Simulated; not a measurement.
# Cd2Cr4O8, a composed functional: a self-consistent calculation at fixed positions

Program: an electronic-structure code (development build), plane waves with its own PAW datasets. The cell is a slab in vacuum. It was generated, and needn't be a real material.

## Input

Lengths are in Å, energies in eV and positions fractional. Keys for the starting density, mixing and convergence are left out.

```yaml
crystal:
  lattice:
    - [8.447171, 0.0, 0.0]
    - [-0.064402, -5.843444, 0.0]
    - [0.0, 0.0, 18.9366545]
  atoms:
    - { symbol: Cd, position: [0.095946, 0.072158, 0.45198996] }
    - { symbol: Cd, position: [0.369652, 0.592072, 0.45226656] }
    - { symbol: Cr, position: [0.720859, 0.306795, 0.46204134] }
    - { symbol: Cr, position: [0.735425, 0.817991, 0.45368481] }
    - { symbol: Cr, position: [0.974439, 0.583772, 0.53625725] }
    - { symbol: Cr, position: [0.492202, 0.080295, 0.55113508] }
    - { symbol: O, position: [0.521463, 0.876873, 0.44963678] }
    - { symbol: O, position: [0.976932, 0.364439, 0.44886493] }
    - { symbol: O, position: [0.742434, 0.114503, 0.53045284] }
    - { symbol: O, position: [0.751965, 0.603079, 0.51537906] }
    - { symbol: O, position: [0.477757, 0.272426, 0.47202999] }
    - { symbol: O, position: [0.965449, 0.886115, 0.47008961] }
    - { symbol: O, position: [0.232452, 0.625027, 0.54502838] }
    - { symbol: O, position: [0.251626, 0.119744, 0.54406715] }
kpoints:
  mp_grid: { grid: [2, 3, 1], shift: [0.5, 0.5, 0.0] }
magnetization:
  spin_polarized: false
scf:
  occupations: { method: fermi_dirac, width: 0.0235 }
  lower_state_search: "off"
hamiltonian:
  pseudopotentials: { kind: paw }
  xc:
    exchange: { pbe: { weight: 1.0, kappa: 0.917, mu: 0.2753 } }
    correlation: pbesol
efield:
  axis: 3
  dipole_correction: true
basis:
  ecutwfc: 420
```

## Result

- Free energy: -34793.8846 eV per cell, -2485.2775 eV per atom (its zero depends on the PAW datasets)
- Energy extrapolated to zero smearing: -34793.8534 eV per cell
- Valence electrons: 144
- k-points at the start of the run: 3
- Spin: not polarised

Electrons near each atom are the smooth valence density's integral over a sphere (radii in Å: Cd 1.40, Cr 1.40, O 0.95). The spheres may overlap, only waves up to 11 Å⁻¹ are summed, and the values aren't ionic charges.

| Atom | Electrons |
|---|---|
| Cd 1 | 20.10 |
| Cd 2 | 18.80 |
| Cr 3 | 13.92 |
| Cr 4 | 14.24 |
| Cr 5 | 13.17 |
| Cr 6 | 13.26 |
| O 7 | 5.62 |
| O 8 | 5.59 |
| O 9 | 5.64 |
| O 10 | 5.76 |
| O 11 | 5.62 |
| O 12 | 6.06 |
| O 13 | 5.44 |
| O 14 | 5.44 |

Long-wave Fourier components of the smooth valence density, as the integral over the cell of the density times exp(-iG·r), in electrons:

| h k l | d, Å | Re | Im |
|---|---|---|---|
| 0 0 1 | 18.937 | -137 | -12.3 |
| 0 0 2 | 9.468 | 118 | 22.7 |
| 1 0 0 | 8.447 | -0.70 | 4.82 |
| 1 0 1 | 7.714 | 2.05 | -6.19 |
| 1 0 -1 | 7.714 | -1.19 | -4.13 |
| 0 0 3 | 6.312 | -90.6 | -29.8 |
| 1 0 2 | 6.303 | -2.67 | 7.85 |
| 1 0 -2 | 6.303 | 3.26 | 4.36 |
| 0 1 0 | 5.843 | 5.61 | -0.59 |
| 0 1 1 | 5.584 | -3.60 | 0.40 |
| 0 1 -1 | 5.584 | -6.47 | 0.76 |
| 1 0 3 | 5.056 | 2.55 | -9.36 |
| 1 0 -3 | 5.056 | -5.19 | -5.52 |
| 0 1 2 | 4.973 | 0.90 | -0.11 |

This state isn't known to be the ground state. Spin polarisation was switched off, and a magnetic state may lie much lower.
